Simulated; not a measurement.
# Sr4Cd8, PBE: a self-consistent calculation at fixed positions

Program: an electronic-structure code (development build), plane waves with its own PAW datasets. The cell is strained, with displaced atoms. It was generated, and needn't be a real material.

## Input

Lengths are in Å, energies in eV and positions fractional. Keys for the starting density, mixing and convergence are left out.

```yaml
crystal:
  lattice:
    - [2.556887, 4.078825, 4.294654]
    - [5.056064, -8.136483, 0.014401]
    - [2.517524, 4.069219, -4.262048]
  atoms:
    - { symbol: Sr, position: [0.689142, 0.38069, 0.598174] }
    - { symbol: Sr, position: [0.175717, 0.866137, 0.065866] }
    - { symbol: Sr, position: [0.811837, 0.128454, 0.943495] }
    - { symbol: Sr, position: [0.30824, 0.625222, 0.400506] }
    - { symbol: Cd, position: [0.084427, 0.179509, 0.419385] }
    - { symbol: Cd, position: [0.615133, 0.700814, 0.926012] }
    - { symbol: Cd, position: [0.283876, 0.020708, 0.632273] }
    - { symbol: Cd, position: [0.801112, 0.539181, 0.159889] }
    - { symbol: Cd, position: [0.387464, 0.283625, 0.036398] }
    - { symbol: Cd, position: [0.870341, 0.7485, 0.507837] }
    - { symbol: Cd, position: [0.196337, 0.487198, 0.871834] }
    - { symbol: Cd, position: [0.681036, 0.991004, 0.361865] }
kpoints:
  mp_grid: { grid: [3, 2, 3], shift: [0.5, 0.5, 0.0] }
magnetization:
  spin_polarized: false
scf:
  occupations: { method: fermi_dirac }
  lower_state_search: "off"
hamiltonian:
  pseudopotentials: { kind: paw }
  xc: pbe
basis:
  ecutwfc: 420
```

## Result

- Free energy: -80215.6147 eV per cell, -6684.6346 eV per atom (its zero depends on the PAW datasets)
- Energy extrapolated to zero smearing: -80215.4690 eV per cell
- Valence electrons: 200
- k-points at the start of the run: 9
- Spin: not polarised

Electrons near each atom are the smooth valence density's integral over a sphere (radii in Å: Sr 1.40, Cd 1.40). The spheres may overlap, only waves up to 11 Å⁻¹ are summed, and the values aren't ionic charges.

| Atom | Electrons |
|---|---|
| Sr 1 | 8.01 |
| Sr 2 | 8.01 |
| Sr 3 | 7.99 |
| Sr 4 | 8.01 |
| Cd 5 | 18.78 |
| Cd 6 | 18.76 |
| Cd 7 | 18.76 |
| Cd 8 | 18.91 |
| Cd 9 | 18.74 |
| Cd 10 | 18.87 |
| Cd 11 | 18.76 |
| Cd 12 | 18.79 |

Long-wave Fourier components of the smooth valence density, as its integral over the cell times exp(-iG·r), in electrons:

| h k l | d, Å | Re | Im |
|---|---|---|---|
| 0 1 0 | 8.593 | -2.06 | 3.50 |
| 1 0 0 | 6.097 | 1.75 | 3.24 |
| 0 0 1 | 6.042 | 0.06 | -6.98 |
| 1 -1 0 | 5.905 | 31.3 | -6.07 |
| 0 1 -1 | 5.892 | -38.7 | 0.97 |
| 1 -1 1 | 4.789 | 2.40 | 4.03 |
| 1 1 0 | 4.376 | -32.3 | -5.05 |
| 0 1 1 | 4.341 | -42.4 | -7.04 |
| 1 0 1 | 4.305 | -0.42 | -13.2 |
| 0 2 0 | 4.296 | 7.03 | -23.1 |
| 1 0 -1 | 4.278 | -48.1 | 0.92 |
| 0 2 -1 | 4.177 | 2.30 | 7.61 |
| 1 -2 0 | 4.169 | -7.70 | 2.97 |
| 1 -2 1 | 4.071 | 68.2 | 5.39 |

This state isn't known to be the ground state.
